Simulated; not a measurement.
# Cl3, PBE: a self-consistent calculation at fixed positions

Program: an electronic-structure code (development build), plane waves with its own PAW datasets. The system is an isolated atom, molecule or cluster in a periodic box.

## Input

Lengths are in Å, energies in eV and positions fractional. Keys for the starting density, mixing and convergence are left out.

```yaml
crystal:
  lattice:
    - [11.275191, 0.0, 0.0]
    - [0.0, 11.275191, 0.0]
    - [0.0, 0.0, 11.275191]
  atoms:
    - { symbol: Cl, position: [0.5, 0.5, 0.5] }
    - { symbol: Cl, position: [0.646898564, 0.5, 0.601908018] }
    - { symbol: Cl, position: [0.353101436, 0.5, 0.601908018] }
kpoints:
  mp_grid: { grid: [1, 1, 1], shift: [0.0, 0.0, 0.0] }
magnetization:
  spin_polarized: true
scf:
  occupations: { method: fermi_dirac, width: 0.0965 }
hamiltonian:
  pseudopotentials: { kind: paw }
  xc: pbe
basis:
  ecutwfc: 420
```

## Result

- Free energy: -3236.5939 eV per cell, -1078.8646 eV per atom (its zero depends on the PAW datasets)
- Energy extrapolated to zero smearing: -3236.5848 eV per cell
- Valence electrons: 21
- k-points at the start of the run: 1
- Spin: collinear
- Total spin moment of the cell: about 1.0 μB

Electrons near each atom are the smooth valence density's integral over a sphere (radii in Å: Cl 1.28). The spheres may overlap, only waves up to 11 Å⁻¹ are summed, and the values aren't ionic charges. The spin moments are the program's own, from other spheres that don't overlap.

| Atom | Electrons | Spin moment, μB |
|---|---|---|
| Cl 1 | 6.40 | 0.24 |
| Cl 2 | 6.24 | 0.18 |
| Cl 3 | 6.24 | 0.18 |

Long-wave Fourier components of the smooth valence density, as its integral over the cell times exp(-iG·r), in electrons:

| h k l | d, Å | Re | Im |
|---|---|---|---|
| 0 0 1 | 11.275 | -17.3 | 8.01 |
| 0 1 0 | 11.275 | -19.9 | 0.00 |
| 1 0 0 | 11.275 | -14.6 | 0.00 |
| 0 1 1 | 7.973 | 16.4 | -7.59 |
| 0 1 -1 | 7.973 | 16.4 | 7.59 |
| 1 0 1 | 7.973 | 12.3 | -4.62 |
| 1 0 -1 | 7.973 | 12.3 | 4.62 |
| 1 1 0 | 7.973 | 13.8 | 0.00 |
| 1 -1 0 | 7.973 | 13.8 | 0.00 |
| 1 1 1 | 6.510 | -11.7 | 4.38 |
| 1 1 -1 | 6.510 | -11.7 | -4.38 |
| 1 -1 1 | 6.510 | -11.7 | 4.38 |
| 1 -1 -1 | 6.510 | -11.7 | -4.38 |
| 0 0 2 | 5.638 | 8.89 | -11.0 |

This state isn't known to be the ground state.
